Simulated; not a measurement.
# Y2F4Cu2, r2SCAN: a self-consistent calculation at fixed positions

Program: an electronic-structure code (development build), plane waves with its own PAW datasets. The cell is a known structure type with other elements put in, at an estimated volume. It was generated, and needn't be a real material.

## Input

Lengths are in Å, energies in eV and positions fractional. Keys for the starting density, mixing and convergence are left out.

```yaml
crystal:
  lattice:
    - [1.83897637, 3.18519631, 0.0]
    - [-1.83897637, 3.18519631, 0.0]
    - [0.0, 0.0, 11.85172472]
  atoms:
    - { symbol: "Y", position: [0.0, 0.0, 0.0] }
    - { symbol: "Y", position: [0.0, 0.0, 0.5] }
    - { symbol: F, position: [0.3333, 0.3334, 0.0905] }
    - { symbol: F, position: [0.6666, 0.6667, 0.5905] }
    - { symbol: F, position: [0.3333, 0.3334, 0.4095] }
    - { symbol: F, position: [0.6667, 0.6667, 0.9095] }
    - { symbol: Cu, position: [0.3333, 0.3334, 0.25], spin: 1.0 }
    - { symbol: Cu, position: [0.6666, 0.6667, 0.75], spin: -1.0 }
kpoints:
  mp_grid: { grid: [6, 6, 2], shift: [0.0, 0.0, 0.0] }
magnetization:
  spin_polarized: true
scf:
  occupations: { method: fermi_dirac }
hamiltonian:
  pseudopotentials: { kind: paw }
  xc: r2scan
basis:
  ecutwfc: 500
```

## Result

- Free energy: -24223.5863 eV per cell, -3027.9483 eV per atom (its zero depends on the PAW datasets)
- Energy extrapolated to zero smearing: -24223.4957 eV per cell
- Valence electrons: 88
- k-points at the start of the run: 40
- Spin: collinear
- Total spin moment of the cell: about -1.6 μB

Electrons near each atom are the smooth valence density's integral over a sphere (radii in Å: Y 1.40, F 0.96, Cu 1.40). The spheres may overlap, only waves up to 11 Å⁻¹ are summed, and the values aren't ionic charges. The spin moments are the program's own, from other spheres that don't overlap.

| Atom | Electrons | Spin moment, μB |
|---|---|---|
| Y 1 | 8.83 | -0.23 |
| Y 2 | 8.83 | -0.23 |
| F 3 | 6.78 | -0.04 |
| F 4 | 6.78 | -0.04 |
| F 5 | 6.78 | -0.04 |
| F 6 | 6.78 | -0.04 |
| Cu 7 | 18.60 | -0.03 |
| Cu 8 | 18.60 | -0.03 |

Long-wave Fourier components of the smooth valence density, as its integral over the cell times exp(-iG·r), in electrons:

| h k l | d, Å | Re | Im |
|---|---|---|---|
| 0 0 2 | 5.926 | -7.22 | 0.00 |
| 0 1 0 | 3.185 | -15.0 | 0.01 |
| 1 0 0 | 3.185 | -15.0 | -0.01 |
| 1 1 0 | 3.185 | -14.9 | 0.00 |
| 0 1 1 | 3.076 | -35.7 | 0.01 |
| 0 1 -1 | 3.076 | 35.7 | -0.01 |
| 1 0 1 | 3.076 | -35.7 | -0.01 |
| 1 0 -1 | 3.076 | 35.7 | 0.01 |
| 1 1 1 | 3.076 | 35.7 | 0.00 |
| 1 1 -1 | 3.076 | -35.7 | 0.00 |
| 0 0 4 | 2.963 | 25.8 | 0.00 |
| 0 1 2 | 2.806 | 19.3 | 0.00 |
| 0 1 -2 | 2.806 | 19.3 | 0.00 |
| 1 0 2 | 2.806 | 19.3 | 0.01 |

This state isn't known to be the ground state.
